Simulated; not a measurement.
# Os2Li2P2, a composed functional: a self-consistent calculation at fixed positions

Program: an electronic-structure code (development build), plane waves with its own PAW datasets. The cell is a known structure type with other elements put in, then strained and with its atoms displaced. It was generated, and needn't be a real material.

## Input

Lengths are in Å, energies in eV and positions fractional. Keys for the starting density, mixing and convergence are left out.

```yaml
crystal:
  lattice:
    - [3.786288, 0.077039, 0.038489]
    - [0.077039, 3.61127, 0.004363]
    - [0.062806, 0.007119, 5.959128]
  atoms:
    - { symbol: Os, position: [0.977065, 0.008495, 0.999767], spin: 2.0 }
    - { symbol: Os, position: [0.509986, 0.490053, 0.993588], spin: 2.0 }
    - { symbol: Li, position: [0.519799, 0.998818, 0.746618] }
    - { symbol: Li, position: [0.999999, 0.520115, 0.231265] }
    - { symbol: P, position: [0.500182, 0.015719, 0.244363] }
    - { symbol: P, position: [0.020086, 0.512199, 0.754884] }
kpoints:
  mp_grid: { grid: [5, 5, 3], shift: [0, 0, 0] }
magnetization:
  spin_polarized: true
scf:
  occupations: { method: fermi_dirac, width: 0.0283 }
hamiltonian:
  pseudopotentials: { kind: paw }
  xc:
    exchange: pbe
    correlation: pbe
    exx: { coeff: 0.426, omega: 0.259 }
basis:
  ecutwfc: 420
```

## Result

- Free energy: -24696.2727 eV per cell, -4116.0454 eV per atom (its zero depends on the PAW datasets)
- Energy extrapolated to zero smearing: -24696.2722 eV per cell
- Valence electrons: 48
- k-points at the start of the run: 38
- Spin: collinear
- Total spin moment of the cell: about -0.2 μB

Electrons near each atom are the smooth valence density's integral over a sphere (radii in Å: Os 1.40, Li 1.40, P 1.39). The spheres may overlap, only waves up to 11 Å⁻¹ are summed, and the values aren't ionic charges. The spin moments are the program's own, from other spheres that don't overlap.

| Atom | Electrons | Spin moment, μB |
|---|---|---|
| Os 1 | 15.79 | -0.09 |
| Os 2 | 15.78 | -0.09 |
| Li 3 | 3.83 | 0.00 |
| Li 4 | 4.04 | 0.00 |
| P 5 | 5.21 | 0.00 |
| P 6 | 5.25 | 0.00 |

Long-wave Fourier components of the smooth valence density, as its integral over the cell times exp(-iG·r), in electrons:

| h k l | d, Å | Re | Im |
|---|---|---|---|
| 0 0 1 | 5.958 | 28.0 | 0.59 |
| 1 0 0 | 3.783 | -0.09 | 2.25 |
| 0 1 0 | 3.609 | 0.01 | -1.03 |
| 1 0 1 | 3.224 | 0.16 | 1.81 |
| 1 0 -1 | 3.164 | 0.23 | 2.34 |
| 0 1 1 | 3.089 | -0.31 | -1.34 |
| 0 1 -1 | 3.084 | -0.18 | -0.81 |
| 0 0 2 | 2.979 | 11.0 | 0.21 |
| 1 1 0 | 2.667 | 9.85 | 1.59 |
| 1 -1 0 | 2.559 | 9.23 | 0.50 |
| 1 1 1 | 2.449 | 13.9 | 1.01 |
| 1 1 -1 | 2.420 | 13.8 | 0.42 |
| 1 0 2 | 2.364 | -0.01 | 0.52 |
| 1 -1 1 | 2.362 | 12.6 | 0.71 |

This state isn't known to be the ground state.
